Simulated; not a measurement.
# Ge2Br8, r2SCAN: a self-consistent calculation at fixed positions

Program: an electronic-structure code (development build), plane waves with its own PAW datasets. The cell is a known structure type with other elements put in, then strained and with its atoms displaced. It was generated, and needn't be a real material.

## Input

Lengths are in Å, energies in eV and positions fractional. Keys for the starting density, mixing and convergence are left out.

```yaml
crystal:
  lattice:
    - [-4.40448, 4.414459, 3.920446]
    - [4.379327, -4.427378, 3.906725]
    - [4.381606, 4.404505, -3.934936]
  atoms:
    - { symbol: Ge, position: [0.138924, 0.878149, 0.239818] }
    - { symbol: Ge, position: [0.879415, 0.122709, 0.739831] }
    - { symbol: Br, position: [0.360381, 0.800578, 0.566281] }
    - { symbol: Br, position: [0.803349, 0.738783, 0.431336] }
    - { symbol: Br, position: [0.742726, 0.762928, 0.937752] }
    - { symbol: Br, position: [0.758108, 0.347272, 0.020297] }
    - { symbol: Br, position: [0.614512, 0.189068, 0.437679] }
    - { symbol: Br, position: [0.19794, 0.619174, 0.92017] }
    - { symbol: Br, position: [0.272791, 0.217184, 0.0811] }
    - { symbol: Br, position: [0.20654, 0.260365, 0.5549] }
kpoints:
  mp_grid: { grid: [3, 3, 3], shift: [0.5, 0.5, 0.5] }
magnetization:
  spin_polarized: false
scf:
  occupations: { method: methfessel_paxton, width: 0.2403 }
  lower_state_search: "off"
hamiltonian:
  pseudopotentials: { kind: paw }
  xc: r2scan
basis:
  ecutwfc: 500
```

## Result

- Free energy: -30948.7068 eV per cell, -3094.8707 eV per atom (its zero depends on the PAW datasets)
- Energy extrapolated to zero smearing: -30948.6976 eV per cell
- Valence electrons: 84
- k-points at the start of the run: 14
- Spin: not polarised

Electrons near each atom are the smooth valence density's integral over a sphere (radii in Å: Ge 1.40, Br 1.40). The spheres may overlap, only waves up to 11 Å⁻¹ are summed, and the values aren't ionic charges.

| Atom | Electrons |
|---|---|
| Ge 1 | 12.32 |
| Ge 2 | 12.27 |
| Br 3 | 5.91 |
| Br 4 | 5.93 |
| Br 5 | 5.91 |
| Br 6 | 5.90 |
| Br 7 | 5.93 |
| Br 8 | 5.91 |
| Br 9 | 5.91 |
| Br 10 | 5.92 |

Long-wave Fourier components of the smooth valence density, as its integral over the cell times exp(-iG·r), in electrons:

| h k l | d, Å | Re | Im |
|---|---|---|---|
| 1 -1 0 | 6.231 | 1.05 | -2.37 |
| 0 0 1 | 6.199 | -0.12 | 1.06 |
| 0 1 -1 | 5.864 | -17.9 | 2.38 |
| 1 0 -1 | 5.856 | 17.0 | -1.16 |
| 1 0 0 | 5.844 | 13.3 | -1.33 |
| 0 1 0 | 5.818 | 14.9 | -0.58 |
| 1 -1 1 | 4.409 | -26.8 | -3.24 |
| 1 -1 -1 | 4.380 | 27.3 | -1.11 |
| 1 1 -1 | 3.913 | 1.13 | -1.49 |
| 1 -2 1 | 3.524 | -6.60 | -0.80 |
| 2 -1 0 | 3.524 | -3.80 | 3.01 |
| 0 1 -2 | 3.521 | -7.65 | 2.72 |
| 2 -1 -1 | 3.519 | 7.57 | -2.65 |
| 1 0 -2 | 3.511 | -5.10 | 2.90 |

This state isn't known to be the ground state.
